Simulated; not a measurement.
# F2Dy2Se, a composed functional: a self-consistent calculation at fixed positions

Program: an electronic-structure code (development build), plane waves with its own PAW datasets. The cell is a known structure type with other elements put in, then strained and with its atoms displaced. It was generated, and needn't be a real material.

## Input

Lengths are in Å, energies in eV and positions fractional. Keys for the starting density, mixing and convergence are left out.

```yaml
crystal:
  lattice:
    - [4.026354, 0.030003, 0.080587]
    - [-1.987194, 3.522344, -0.06912]
    - [0.143223, -0.059158, 7.026605]
  atoms:
    - { symbol: F, position: [0.397408, 0.644729, 0.630951] }
    - { symbol: F, position: [0.64578, 0.325481, 0.39934] }
    - { symbol: Dy, position: [0.329974, 0.713178, 0.285671] }
    - { symbol: Dy, position: [0.619841, 0.285179, 0.727259] }
    - { symbol: Se, position: [0.045594, 0.023577, 0.989245] }
kpoints:
  mp_grid: { grid: [5, 5, 3], shift: [0.0, 0.0, 0.0] }
magnetization:
  spin_polarized: false
scf:
  occupations: { method: fermi_dirac, width: 0.0592 }
  lower_state_search: "off"
hamiltonian:
  pseudopotentials: { kind: paw }
  xc: { exchange: { rpw86: 0.55, b88: 0.45 }, correlation: lyp }
basis:
  ecutwfc: 420
```

## Result

- Free energy: -28415.0911 eV per cell, -5683.0182 eV per atom (its zero depends on the PAW datasets)
- Energy extrapolated to zero smearing: -28414.9080 eV per cell
- Valence electrons: 70
- k-points at the start of the run: 38
- Spin: not polarised

Electrons near each atom are the smooth valence density's integral over a sphere (radii in Å: F 0.96, Dy 1.40, Se 1.40). The spheres may overlap, only waves up to 11 Å⁻¹ are summed, and the values aren't ionic charges.

| Atom | Electrons |
|---|---|
| F 1 | 6.75 |
| F 2 | 6.74 |
| Dy 3 | 17.89 |
| Dy 4 | 18.01 |
| Se 5 | 15.18 |

Long-wave Fourier components of the smooth valence density, as its integral over the cell times exp(-iG·r), in electrons:

| h k l | d, Å | Re | Im |
|---|---|---|---|
| 0 0 1 | 7.022 | -1.61 | 2.25 |
| 0 1 0 | 3.537 | -0.66 | -2.42 |
| 1 0 0 | 3.521 | -13.8 | -5.02 |
| 0 0 2 | 3.511 | -12.9 | 3.50 |
| 1 -1 0 | 3.474 | -7.99 | -3.77 |
| 1 0 1 | 3.182 | 4.63 | -7.15 |
| 0 1 -1 | 3.180 | -2.46 | -1.52 |
| 1 -1 1 | 3.169 | 29.1 | 3.55 |
| 0 1 1 | 3.137 | 35.8 | -1.85 |
| 1 0 -1 | 3.114 | 34.1 | 0.65 |
| 1 -1 -1 | 3.062 | 3.37 | -6.71 |
| 1 -1 2 | 2.525 | 25.1 | -3.39 |
| 1 0 2 | 2.520 | 21.2 | 2.49 |
| 0 1 -2 | 2.513 | 13.0 | -4.13 |

This state isn't known to be the ground state.
